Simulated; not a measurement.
# Ba4Mg8, r2SCAN: a self-consistent calculation at fixed positions

Program: an electronic-structure code (development build), plane waves with its own PAW datasets. The cell is strained, with displaced atoms. It was generated, and needn't be a real material.

## Input

Lengths are in Å, energies in eV and positions fractional. Keys for the starting density, mixing and convergence are left out.

```yaml
crystal:
  lattice:
    - [3.162381, 5.418459, 0.120513]
    - [-3.512558, 5.620634, 0.030466]
    - [0.143132, 0.138555, 10.614947]
  atoms:
    - { symbol: Ba, position: [0.305377, 0.306906, 0.080787] }
    - { symbol: Ba, position: [0.633241, 0.684629, 0.593884] }
    - { symbol: Ba, position: [0.312072, 0.293308, 0.47709] }
    - { symbol: Ba, position: [0.693675, 0.626593, 0.991805] }
    - { symbol: Mg, position: [0.941676, 0.977701, 0.008648] }
    - { symbol: Mg, position: [0.956484, 0.934709, 0.454329] }
    - { symbol: Mg, position: [0.808498, 0.924534, 0.262319] }
    - { symbol: Mg, position: [0.168199, 0.692982, 0.716889] }
    - { symbol: Mg, position: [0.334771, 0.774771, 0.236851] }
    - { symbol: Mg, position: [0.187381, 0.145901, 0.732299] }
    - { symbol: Mg, position: [0.848306, 0.237542, 0.26149] }
    - { symbol: Mg, position: [0.70868, 0.134943, 0.753357] }
kpoints:
  mp_grid: { grid: [3, 3, 2], shift: [0.5, 0.0, 0.5] }
magnetization:
  spin_polarized: false
scf:
  occupations: { method: fermi_dirac, width: 0.0818 }
  lower_state_search: "off"
hamiltonian:
  pseudopotentials: { kind: paw }
  xc: r2scan
basis:
  ecutwfc: 500
```

## Result

- Free energy: -39265.6830 eV per cell, -3272.1403 eV per atom (its zero depends on the PAW datasets)
- Energy extrapolated to zero smearing: -39265.5855 eV per cell
- Valence electrons: 120
- k-points at the start of the run: 9
- Spin: not polarised

Electrons near each atom are the smooth valence density's integral over a sphere (radii in Å: Ba 1.40, Mg 1.40). The spheres may overlap, only waves up to 11 Å⁻¹ are summed, and the values aren't ionic charges.

| Atom | Electrons |
|---|---|
| Ba 1 | 7.38 |
| Ba 2 | 7.40 |
| Ba 3 | 7.41 |
| Ba 4 | 7.39 |
| Mg 5 | 8.87 |
| Mg 6 | 9.04 |
| Mg 7 | 9.19 |
| Mg 8 | 8.86 |
| Mg 9 | 8.85 |
| Mg 10 | 8.87 |
| Mg 11 | 9.05 |
| Mg 12 | 8.82 |

Long-wave Fourier components of the smooth valence density, as its integral over the cell times exp(-iG·r), in electrons:

| h k l | d, Å | Re | Im |
|---|---|---|---|
| 0 0 1 | 10.609 | -2.66 | -3.65 |
| 0 1 0 | 5.867 | 22.9 | 1.48 |
| 1 0 0 | 5.550 | 13.9 | 4.85 |
| 1 1 0 | 5.510 | 17.6 | 11.2 |
| 0 0 2 | 5.304 | -15.8 | -9.52 |
| 0 1 -1 | 5.156 | -4.87 | 3.22 |
| 0 1 1 | 5.112 | 0.71 | -6.30 |
| 1 0 1 | 4.996 | 8.27 | 2.04 |
| 1 1 1 | 4.947 | 1.28 | -11.4 |
| 1 0 -1 | 4.844 | -8.99 | 6.63 |
| 1 1 -1 | 4.835 | 0.56 | 4.53 |
| 0 1 -2 | 3.954 | -12.2 | -3.20 |
| 0 1 2 | 3.915 | -5.30 | 10.7 |
| 1 0 2 | 3.909 | -8.32 | 9.28 |

This state isn't known to be the ground state.
